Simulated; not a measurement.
# Ag2Ge2Ca, PBE: a self-consistent calculation at fixed positions

Program: an electronic-structure code (development build), plane waves with its own PAW datasets. The cell is strained, with displaced atoms. It was generated, and needn't be a real material.

## Input

Lengths are in Å, energies in eV and positions fractional. Keys for the starting density, mixing and convergence are left out.

```yaml
crystal:
  lattice:
    - [0.099325, 4.387948, 0.012203]
    - [4.324682, 0.099325, -0.050719]
    - [2.276018, 2.228234, -5.466316]
  atoms:
    - { symbol: Ag, position: [0.75141, 0.257638, 0.497334] }
    - { symbol: Ag, position: [0.234263, 0.747027, 0.518441] }
    - { symbol: Ge, position: [0.396183, 0.406664, 0.214829] }
    - { symbol: Ge, position: [0.608246, 0.608747, 0.776956] }
    - { symbol: Ca, position: [0.996288, 0.003726, 0.99575] }
kpoints:
  mp_grid: { grid: [5, 5, 4], shift: [0.0, 0.5, 0.0] }
magnetization:
  spin_polarized: false
scf:
  occupations: { method: fermi_dirac }
  lower_state_search: "off"
hamiltonian:
  pseudopotentials: { kind: paw }
  xc: pbe
basis:
  ecutwfc: 420
```

## Result

- Free energy: -25589.4550 eV per cell, -5117.8910 eV per atom (its zero depends on the PAW datasets)
- Energy extrapolated to zero smearing: -25589.4304 eV per cell
- Valence electrons: 76
- k-points at the start of the run: 51
- Spin: not polarised

Electrons near each atom are the smooth valence density's integral over a sphere (radii in Å: Ag 1.40, Ge 1.40, Ca 1.40). The spheres may overlap, only waves up to 11 Å⁻¹ are summed, and the values aren't ionic charges.

| Atom | Electrons |
|---|---|
| Ag 1 | 18.15 |
| Ag 2 | 18.16 |
| Ge 3 | 13.01 |
| Ge 4 | 13.09 |
| Ca 5 | 8.39 |

Long-wave Fourier components of the smooth valence density, as its integral over the cell times exp(-iG·r), in electrons:

| h k l | d, Å | Re | Im |
|---|---|---|---|
| 0 0 1 | 5.446 | -20.3 | 1.98 |
| 1 0 0 | 4.076 | -9.11 | 0.48 |
| 1 0 1 | 4.058 | -9.74 | 0.15 |
| 0 1 1 | 4.049 | -10.6 | 0.47 |
| 0 1 0 | 3.984 | -12.0 | 0.72 |
| 1 1 1 | 3.150 | -0.53 | -0.07 |
| 1 -1 0 | 3.009 | -0.40 | -0.58 |
| 0 1 2 | 2.812 | 17.3 | -0.08 |
| 1 0 -1 | 2.805 | 10.8 | -0.62 |
| 1 0 2 | 2.788 | 12.4 | 0.85 |
| 0 1 -1 | 2.748 | 15.2 | -0.75 |
| 1 1 2 | 2.742 | 30.8 | -1.36 |
| 0 0 2 | 2.723 | 11.3 | -2.89 |
| 1 1 0 | 2.712 | 33.1 | 0.40 |

This state isn't known to be the ground state.
